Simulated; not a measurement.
# CoAs, PBE +U: a self-consistent calculation at fixed positions

Program: an electronic-structure code (development build), plane waves with its own PAW datasets. The cell is a known structure type with other elements put in, at an estimated volume. It was generated, and needn't be a real material.

## Input

Lengths are in Å, energies in eV and positions fractional. Keys for the starting density, mixing and convergence are left out.

```yaml
crystal:
  lattice:
    - [0.0, 2.79599738, 2.79599738]
    - [2.79599738, 0.0, 2.79599738]
    - [2.79599738, 2.79599738, 0.0]
  atoms:
    - { symbol: Co, position: [0.0, 0.0, 0.0], spin: 4.0 }
    - { symbol: As, position: [0.25, 0.25, 0.25] }
kpoints:
  mp_grid: { grid: [6, 6, 6], shift: [0.0, 0.0, 0.0] }
magnetization:
  spin_polarized: true
scf:
  occupations: { method: gaussian, width: 0.0119 }
hamiltonian:
  pseudopotentials: { kind: paw }
  xc: pbe
  hubbard:
    projectors: all-electron-ortho-atomic
    sites: [{ species: Co, l: d, u_eff: 4.35 }]
basis:
  ecutwfc: 420
```

## Result

- Free energy: -9979.4238 eV per cell, -4989.7119 eV per atom (its zero depends on the PAW datasets)
- Energy extrapolated to zero smearing: -9979.4236 eV per cell
- Valence electrons: 32
- k-points at the start of the run: 16
- Spin: collinear
- Total spin moment of the cell: about 2.0 μB

Electrons near each atom are the smooth valence density's integral over a sphere (radii in Å: Co 1.39, As 1.40). The spheres may overlap, only waves up to 11 Å⁻¹ are summed, and the values aren't ionic charges. The spin moments are the program's own, from other spheres that don't overlap.

| Atom | Electrons | Spin moment, μB |
|---|---|---|
| Co 1 | 16.32 | 2.22 |
| As 2 | 14.11 | -0.22 |

Eigenvalues of the Hubbard occupation matrices (spin up; spin down):

- Co 1 3d: 0.97 0.97 0.97 0.99 0.99; 0.21 0.21 0.21 0.98 0.98

Long-wave Fourier components of the smooth valence density, as the integral over the cell of the density times exp(-iG·r), in electrons:

| h k l | d, Å | Re | Im |
|---|---|---|---|
| 0 0 1 | 3.228 | 12.9 | -10.5 |
| 0 1 0 | 3.228 | 12.9 | -10.5 |
| 1 0 0 | 3.228 | 12.9 | -10.5 |
| 1 1 1 | 3.228 | 12.9 | 10.5 |
| 0 1 1 | 2.796 | 2.48 | 0.00 |
| 1 0 1 | 2.796 | 2.48 | 0.00 |
| 1 1 0 | 2.796 | 2.48 | 0.00 |
| 0 1 -1 | 1.977 | 16.5 | 0.00 |
| 1 0 -1 | 1.977 | 16.5 | 0.00 |
| 1 1 2 | 1.977 | 16.5 | 0.00 |
| 1 2 1 | 1.977 | 16.5 | 0.00 |
| 1 -1 0 | 1.977 | 16.5 | 0.00 |
| 2 1 1 | 1.977 | 16.5 | 0.00 |
| 0 1 2 | 1.686 | 8.12 | 5.85 |

This state isn't known to be the ground state.
